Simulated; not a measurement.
# BeNi, a composed functional: a self-consistent calculation at fixed positions

Program: an electronic-structure code (development build), plane waves with its own PAW datasets. The cell is a known structure type with other elements put in, at an estimated volume. It was generated, and needn't be a real material.

## Input

Lengths are in Å, energies in eV and positions fractional. Keys for the starting density, mixing and convergence are left out.

```yaml
crystal:
  lattice:
    - [2.681357, 0.0, 0.0]
    - [0.0, 2.681357, 0.0]
    - [0.0, 0.0, 2.681357]
  atoms:
    - { symbol: Be, position: [0.0, 0.0, 0.0] }
    - { symbol: Ni, position: [0.5, 0.5, 0.5], spin: 2.0 }
kpoints:
  mp_grid: { grid: [7, 7, 7], shift: [0, 0, 0] }
magnetization:
  spin_polarized: true
scf:
  occupations: { method: fermi_dirac }
hamiltonian:
  pseudopotentials: { kind: paw }
  xc: { preset: r2scan0, exx: 0.186 }
basis:
  ecutwfc: 500
```

## Result

- Free energy: -5937.1130 eV per cell, -2968.5565 eV per atom (its zero depends on the PAW datasets)
- Energy extrapolated to zero smearing: -5937.1086 eV per cell
- Valence electrons: 20
- k-points at the start of the run: 20
- Spin: collinear
- Total spin moment of the cell: about 0.2 μB

Electrons near each atom are the smooth valence density's integral over a sphere (radii in Å: Be 1.31, Ni 1.38). The spheres may overlap, only waves up to 11 Å⁻¹ are summed, and the values aren't ionic charges. The spin moments are the program's own, from other spheres that don't overlap.

| Atom | Electrons | Spin moment, μB |
|---|---|---|
| Be 1 | 2.19 | -0.03 |
| Ni 2 | 18.06 | 0.30 |

Long-wave Fourier components of the smooth valence density, as its integral over the cell times exp(-iG·r), in electrons:

| h k l | d, Å | Re | Im |
|---|---|---|---|
| 0 0 1 | 2.681 | -12.5 | 0.00 |
| 0 1 0 | 2.681 | -12.5 | 0.00 |
| 1 0 0 | 2.681 | -12.5 | 0.00 |
| 0 1 1 | 1.896 | 9.99 | 0.00 |
| 0 1 -1 | 1.896 | 9.99 | 0.00 |
| 1 0 1 | 1.896 | 9.99 | 0.00 |
| 1 0 -1 | 1.896 | 9.99 | 0.00 |
| 1 1 0 | 1.896 | 9.99 | 0.00 |
| 1 -1 0 | 1.896 | 9.99 | 0.00 |
| 1 1 1 | 1.548 | -8.23 | 0.00 |
| 1 1 -1 | 1.548 | -8.23 | 0.00 |
| 1 -1 1 | 1.548 | -8.23 | 0.00 |
| 1 -1 -1 | 1.548 | -8.23 | 0.00 |
| 0 0 2 | 1.341 | 6.69 | 0.00 |

This state isn't known to be the ground state.
